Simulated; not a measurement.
# TiRb2Cl6, PBE: a self-consistent calculation at fixed positions

Program: an electronic-structure code (development build), plane waves with its own PAW datasets. The cell is a known structure type with other elements put in, at an estimated volume. It was generated, and needn't be a real material.

## Input

Lengths are in Å, energies in eV and positions fractional. Keys for the starting density, mixing and convergence are left out.

```yaml
crystal:
  lattice:
    - [0.0, 4.96797, 4.96797]
    - [4.96797, 0.0, 4.96797]
    - [4.96797, 4.96797, 0.0]
  atoms:
    - { symbol: Ti, position: [0.0, 0.0, 0.0] }
    - { symbol: Rb, position: [0.25, 0.25, 0.25] }
    - { symbol: Rb, position: [0.75, 0.75, 0.75] }
    - { symbol: Cl, position: [0.237, 0.763, 0.763] }
    - { symbol: Cl, position: [0.763, 0.237, 0.763] }
    - { symbol: Cl, position: [0.763, 0.237, 0.237] }
    - { symbol: Cl, position: [0.237, 0.763, 0.237] }
    - { symbol: Cl, position: [0.763, 0.763, 0.237] }
    - { symbol: Cl, position: [0.237, 0.237, 0.763] }
kpoints:
  mp_grid: { grid: [3, 3, 3], shift: [0.0, 0.0, 0.0] }
magnetization:
  spin_polarized: false
scf:
  occupations: { method: fermi_dirac }
  lower_state_search: "off"
hamiltonian:
  pseudopotentials: { kind: paw }
  xc: pbe
basis:
  ecutwfc: 420
```

## Result

- Free energy: -15527.7085 eV per cell, -1725.3009 eV per atom (its zero depends on the PAW datasets)
- Energy extrapolated to zero smearing: -15527.7085 eV per cell
- Valence electrons: 72
- k-points at the start of the run: 4
- Spin: not polarised

Electrons near each atom are the smooth valence density's integral over a sphere (radii in Å: Ti 1.40, Rb 1.40, Cl 1.28). The spheres may overlap, only waves up to 11 Å⁻¹ are summed, and the values aren't ionic charges.

| Atom | Electrons |
|---|---|
| Ti 1 | 11.04 |
| Rb 2 | 7.44 |
| Rb 3 | 7.44 |
| Cl 4 | 6.23 |
| Cl 5 | 6.23 |
| Cl 6 | 6.23 |
| Cl 7 | 6.23 |
| Cl 8 | 6.23 |
| Cl 9 | 6.23 |

Long-wave Fourier components of the smooth valence density, as its integral over the cell times exp(-iG·r), in electrons:

| h k l | d, Å | Re | Im |
|---|---|---|---|
| 0 0 1 | 5.737 | 12.9 | 0.00 |
| 0 1 0 | 5.737 | 12.9 | 0.00 |
| 1 0 0 | 5.737 | 12.9 | 0.00 |
| 1 1 1 | 5.737 | 12.9 | 0.00 |
| 0 1 1 | 4.968 | 7.75 | 0.00 |
| 1 0 1 | 4.968 | 7.75 | 0.00 |
| 1 1 0 | 4.968 | 7.75 | 0.00 |
| 0 1 -1 | 3.513 | 9.56 | 0.00 |
| 1 0 -1 | 3.513 | 9.56 | 0.00 |
| 1 1 2 | 3.513 | 9.56 | 0.00 |
| 1 2 1 | 3.513 | 9.56 | 0.00 |
| 1 -1 0 | 3.513 | 9.56 | 0.00 |
| 2 1 1 | 3.513 | 9.56 | 0.00 |
| 0 1 2 | 2.996 | 6.52 | 0.00 |

This state isn't known to be the ground state.
